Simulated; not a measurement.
# EuCl2, r2SCAN: a self-consistent calculation at fixed positions

Program: an electronic-structure code (development build), plane waves with its own PAW datasets. The cell is a known structure type with other elements put in, at an estimated volume. It was generated, and needn't be a real material.

## Input

Lengths are in Å, energies in eV and positions fractional. Keys for the starting density, mixing and convergence are left out.

```yaml
crystal:
  lattice:
    - [0.0, 3.52573023, 3.52573023]
    - [3.52573023, 0.0, 3.52573023]
    - [3.52573023, 3.52573023, 0.0]
  atoms:
    - { symbol: Eu, position: [0.0, 0.0, 0.0], spin: 7.0 }
    - { symbol: Cl, position: [0.25, 0.25, 0.25] }
    - { symbol: Cl, position: [0.75, 0.75, 0.75] }
kpoints:
  mp_grid: { grid: [5, 5, 5], shift: [0.0, 0.0, 0.0] }
magnetization:
  spin_polarized: true
scf:
  occupations: { method: gaussian, width: 0.0224 }
hamiltonian:
  pseudopotentials: { kind: paw }
  xc: r2scan
basis:
  ecutwfc: 500
```

## Result

- Free energy: -10955.4769 eV per cell, -3651.8256 eV per atom (its zero depends on the PAW datasets)
- Energy extrapolated to zero smearing: -10955.4769 eV per cell
- Valence electrons: 31
- k-points at the start of the run: 10
- Spin: collinear
- Total spin moment of the cell: about 7.0 μB

Electrons near each atom are the smooth valence density's integral over a sphere (radii in Å: Eu 1.40, Cl 1.28). The spheres may overlap, only waves up to 11 Å⁻¹ are summed, and the values aren't ionic charges. The spin moments are the program's own, from other spheres that don't overlap.

| Atom | Electrons | Spin moment, μB |
|---|---|---|
| Eu 1 | 14.75 | 6.92 |
| Cl 2 | 6.26 | -0.02 |
| Cl 3 | 6.26 | -0.02 |

Long-wave Fourier components of the smooth valence density, as the integral over the cell of the density times exp(-iG·r), in electrons:

| h k l | d, Å | Re | Im |
|---|---|---|---|
| 0 0 1 | 4.071 | 12.1 | 0.00 |
| 0 1 0 | 4.071 | 12.1 | 0.00 |
| 1 0 0 | 4.071 | 12.1 | 0.00 |
| 1 1 1 | 4.071 | 12.1 | 0.00 |
| 0 1 1 | 3.526 | 2.40 | 0.00 |
| 1 0 1 | 3.526 | 2.40 | 0.00 |
| 1 1 0 | 3.526 | 2.40 | 0.00 |
| 0 1 -1 | 2.493 | 13.3 | 0.00 |
| 1 0 -1 | 2.493 | 13.3 | 0.00 |
| 1 1 2 | 2.493 | 13.3 | 0.00 |
| 1 2 1 | 2.493 | 13.3 | 0.00 |
| 1 -1 0 | 2.493 | 13.3 | 0.00 |
| 2 1 1 | 2.493 | 13.3 | 0.00 |
| 0 1 2 | 2.126 | 6.71 | 0.00 |

This state isn't known to be the ground state.
